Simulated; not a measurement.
# CH4, PBE: a self-consistent calculation at fixed positions

Program: an electronic-structure code (development build), plane waves with its own PAW datasets. The system is an isolated atom, molecule or cluster in a periodic box.

## Input

Lengths are in Å, energies in eV and positions fractional. Keys for the starting density, mixing and convergence are left out.

```yaml
crystal:
  lattice:
    - [9.74783, 0.0, 0.0]
    - [0.0, 9.681929, 0.0]
    - [0.0, 0.0, 9.68931]
  atoms:
    - { symbol: C, position: [0.486379543, 0.47360068, 0.522016577] }
    - { symbol: H, position: [0.585331715, 0.445389725, 0.548239323] }
    - { symbol: H, position: [0.475155782, 0.582509234, 0.544871368] }
    - { symbol: H, position: [0.414668285, 0.417490766, 0.582827269] }
    - { symbol: H, position: [0.467871103, 0.457789098, 0.417172731] }
kpoints:
  mp_grid: { grid: [1, 1, 1], shift: [0.0, 0.0, 0.0] }
magnetization:
  spin_polarized: false
scf:
  occupations: { method: cold, width: 0.0134 }
  lower_state_search: "off"
hamiltonian:
  pseudopotentials: { kind: paw }
  xc: pbe
basis:
  ecutwfc: 420
```

## Result

- Free energy: -315.5681 eV per cell, -63.1136 eV per atom (its zero depends on the PAW datasets)
- Energy extrapolated to zero smearing: -315.5681 eV per cell
- Valence electrons: 8
- k-points at the start of the run: 1
- Spin: not polarised

Electrons near each atom are the smooth valence density's integral over a sphere (radii in Å: C 1.06, H 0.66). The spheres may overlap, only waves up to 11 Å⁻¹ are summed, and the values aren't ionic charges.

| Atom | Electrons |
|---|---|
| C 1 | 4.76 |
| H 2 | 0.94 |
| H 3 | 0.88 |
| H 4 | 0.90 |
| H 5 | 0.93 |

Long-wave Fourier components of the smooth valence density, as its integral over the cell times exp(-iG·r), in electrons:

| h k l | d, Å | Re | Im |
|---|---|---|---|
| 1 0 0 | 9.748 | -7.34 | -0.67 |
| 0 0 1 | 9.689 | -7.28 | 1.07 |
| 0 1 0 | 9.682 | -7.25 | -1.20 |
| 1 0 1 | 6.872 | 6.77 | -0.37 |
| 1 0 -1 | 6.872 | 6.60 | 1.51 |
| 1 1 0 | 6.869 | 6.56 | 1.62 |
| 1 -1 0 | 6.869 | 6.76 | -0.47 |
| 0 1 1 | 6.849 | 6.76 | 0.13 |
| 0 1 -1 | 6.849 | 6.46 | 1.99 |
| 1 1 1 | 5.604 | -6.18 | -0.63 |
| 1 1 -1 | 5.604 | -5.84 | -2.21 |
| 1 -1 1 | 5.604 | -6.11 | 1.28 |
| 1 -1 -1 | 5.604 | -6.21 | -0.41 |
| 2 0 0 | 4.874 | 5.68 | 1.14 |

This state isn't known to be the ground state.
